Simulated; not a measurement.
# Cu2Pt2, a composed functional: a self-consistent calculation at fixed positions

Program: an electronic-structure code (development build), plane waves with its own PAW datasets. The cell is a known structure type with other elements put in, at an estimated volume. It was generated, and needn't be a real material.

## Input

Lengths are in Å, energies in eV and positions fractional. Keys for the starting density, mixing and convergence are left out.

```yaml
crystal:
  lattice:
    - [3.90044961, 0.0, 0.0]
    - [0.0, 3.90044961, 0.0]
    - [0.0, 0.0, 3.75576325]
  atoms:
    - { symbol: Cu, position: [0.5, 0.5, 0.0] }
    - { symbol: Pt, position: [0.0, 0.5, 0.5] }
    - { symbol: Pt, position: [0.5, 0.0, 0.5] }
    - { symbol: Cu, position: [0.0, 0.0, 0.0] }
kpoints:
  mp_grid: { grid: [5, 5, 5], shift: [0.5, 0.5, 0.0] }
magnetization:
  spin_polarized: false
scf:
  occupations: { method: fermi_dirac }
  lower_state_search: "off"
hamiltonian:
  pseudopotentials: { kind: paw }
  xc: { exchange: rpw86, correlation: pbe }
basis:
  ecutwfc: 420
```

## Result

- Free energy: -38509.9128 eV per cell, -9627.4782 eV per atom (its zero depends on the PAW datasets)
- Energy extrapolated to zero smearing: -38509.8573 eV per cell
- Valence electrons: 74
- k-points at the start of the run: 18
- Spin: not polarised

Electrons near each atom are the smooth valence density's integral over a sphere (radii in Å: Cu 1.40, Pt 1.40). The spheres may overlap, only waves up to 11 Å⁻¹ are summed, and the values aren't ionic charges.

| Atom | Electrons |
|---|---|
| Cu 1 | 18.61 |
| Pt 2 | 17.05 |
| Pt 3 | 17.05 |
| Cu 4 | 18.61 |

Long-wave Fourier components of the smooth valence density, as the integral over the cell of the density times exp(-iG·r), in electrons:

| h k l | d, Å | Re | Im |
|---|---|---|---|
| 0 0 1 | 3.756 | 5.98 | 0.00 |
| 1 1 0 | 2.758 | 8.02 | 0.00 |
| 1 -1 0 | 2.758 | 8.02 | 0.00 |
| 1 1 1 | 2.223 | 39.6 | 0.00 |
| 1 1 -1 | 2.223 | 39.6 | 0.00 |
| 1 -1 1 | 2.223 | 39.6 | 0.00 |
| 1 -1 -1 | 2.223 | 39.6 | 0.00 |
| 0 2 0 | 1.950 | 34.5 | 0.00 |
| 2 0 0 | 1.950 | 34.5 | 0.00 |
| 0 0 2 | 1.878 | 32.9 | 0.00 |
| 0 2 1 | 1.731 | 10.5 | 0.00 |
| 0 2 -1 | 1.731 | 10.5 | 0.00 |
| 2 0 1 | 1.731 | 10.5 | 0.00 |
| 2 0 -1 | 1.731 | 10.5 | 0.00 |

This state isn't known to be the ground state.
